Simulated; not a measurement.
# Sm2O2, a composed functional: a self-consistent calculation at fixed positions

Program: an electronic-structure code (development build), plane waves with its own PAW datasets. The cell is a known structure type with other elements put in, at an estimated volume. It was generated, and needn't be a real material.

## Input

Lengths are in Å, energies in eV and positions fractional. Keys for the starting density, mixing and convergence are left out.

```yaml
crystal:
  lattice:
    - [3.67160662, 0.0, 0.0]
    - [-1.83580331, 3.17970739, 0.0]
    - [0.0, 0.0, 5.95916612]
  atoms:
    - { symbol: Sm, position: [0.33333, 0.66667, 0.0], spin: 5.0 }
    - { symbol: Sm, position: [0.66666, 0.33333, 0.5], spin: 5.0 }
    - { symbol: O, position: [0.33333, 0.66667, 0.3777], spin: 0.0 }
    - { symbol: O, position: [0.66666, 0.33333, 0.8777], spin: 0.0 }
kpoints:
  mp_grid: { grid: [6, 6, 3], shift: [0, 0, 0] }
magnetization:
  spin_polarized: true
scf:
  occupations: { method: cold, width: 0.0283 }
hamiltonian:
  pseudopotentials: { kind: paw }
  xc:
    exchange: pbe
    correlation: pbe
    exx: { coeff: 0.347, omega: 0.196 }
basis:
  ecutwfc: 420
```

## Result

- Free energy: -17634.6147 eV per cell, -4408.6537 eV per atom (its zero depends on the PAW datasets)
- Energy extrapolated to zero smearing: -17634.6147 eV per cell
- Valence electrons: 44
- k-points at the start of the run: 14
- Spin: collinear
- Total spin moment of the cell: about 12.0 μB

Electrons near each atom are the smooth valence density's integral over a sphere (radii in Å: Sm 1.40, O 0.95). The spheres may overlap, only waves up to 11 Å⁻¹ are summed, and the values aren't ionic charges. The spin moments are the program's own, from other spheres that don't overlap.

| Atom | Electrons | Spin moment, μB |
|---|---|---|
| Sm 1 | 14.11 | 5.46 |
| Sm 2 | 14.11 | 5.46 |
| O 3 | 5.82 | -0.06 |
| O 4 | 5.82 | -0.06 |

Long-wave Fourier components of the smooth valence density, as its integral over the cell times exp(-iG·r), in electrons:

| h k l | d, Å | Re | Im |
|---|---|---|---|
| 1 0 0 | 3.180 | -14.2 | 0.00 |
| 1 -1 0 | 3.180 | -14.2 | 0.00 |
| 0 1 0 | 3.180 | -14.2 | 0.00 |
| 0 0 2 | 2.980 | 18.0 | 9.26 |
| 0 1 1 | 2.805 | 5.33 | 8.92 |
| 0 1 -1 | 2.805 | -5.33 | 8.92 |
| 1 0 1 | 2.805 | -5.33 | -8.93 |
| 1 0 -1 | 2.805 | 5.33 | -8.93 |
| 1 -1 1 | 2.805 | 5.33 | 8.93 |
| 1 -1 -1 | 2.805 | -5.33 | 8.93 |
| 0 1 2 | 2.174 | -6.15 | -3.42 |
| 0 1 -2 | 2.174 | -6.15 | 3.42 |
| 1 0 2 | 2.174 | -6.12 | -3.43 |
| 1 0 -2 | 2.174 | -6.12 | 3.43 |

A later search on this cell and these settings reached a lower state, so the state above isn't the ground state. An open f shell has many self-consistent states, and a run often ends in a higher one.
